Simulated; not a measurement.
# La, PBE: a self-consistent calculation at fixed positions

Program: an electronic-structure code (development build), plane waves with its own PAW datasets. The cell is a known structure type with other elements put in, at an estimated volume. It was generated, and needn't be a real material.

## Input

Lengths are in Å, energies in eV and positions fractional. Keys for the starting density, mixing and convergence are left out.

```yaml
crystal:
  lattice:
    - [0.0, 2.676415, 2.676415]
    - [2.676415, 0.0, 2.676415]
    - [2.676415, 2.676415, 0.0]
  atoms:
    - { symbol: La, position: [0.0, 0.0, 0.0] }
kpoints:
  mp_grid: { grid: [6, 6, 6], shift: [0.0, 0.0, 0.0] }
magnetization:
  spin_polarized: false
scf:
  occupations: { method: fermi_dirac }
  lower_state_search: "off"
hamiltonian:
  pseudopotentials: { kind: paw }
  xc: pbe
basis:
  ecutwfc: 420
```

## Result

- Free energy: -6250.1251 eV per cell, -6250.1251 eV per atom (its zero depends on the PAW datasets)
- Energy extrapolated to zero smearing: -6250.0962 eV per cell
- Valence electrons: 11
- k-points at the start of the run: 16
- Spin: not polarised

Electrons near each atom are the smooth valence density's integral over a sphere (radii in Å: La 1.40). The spheres may overlap, only waves up to 11 Å⁻¹ are summed, and the values aren't ionic charges.

| Atom | Electrons |
|---|---|
| La 1 | 8.24 |

Long-wave Fourier components of the smooth valence density, as its integral over the cell times exp(-iG·r), in electrons:

| h k l | d, Å | Re | Im |
|---|---|---|---|
| 0 0 1 | 3.091 | 4.14 | 0.00 |
| 0 1 0 | 3.091 | 4.14 | 0.00 |
| 1 0 0 | 3.091 | 4.14 | 0.00 |
| 1 1 1 | 3.091 | 4.14 | 0.00 |
| 0 1 1 | 2.676 | 3.19 | 0.00 |
| 1 0 1 | 2.676 | 3.19 | 0.00 |
| 1 1 0 | 2.676 | 3.19 | 0.00 |
| 0 1 -1 | 1.893 | 1.15 | 0.00 |
| 1 0 -1 | 1.893 | 1.15 | 0.00 |
| 1 1 2 | 1.893 | 1.15 | 0.00 |
| 1 2 1 | 1.893 | 1.15 | 0.00 |
| 1 -1 0 | 1.893 | 1.15 | 0.00 |
| 2 1 1 | 1.893 | 1.15 | 0.00 |
| 0 1 2 | 1.614 | 0.35 | 0.00 |

This state isn't known to be the ground state.
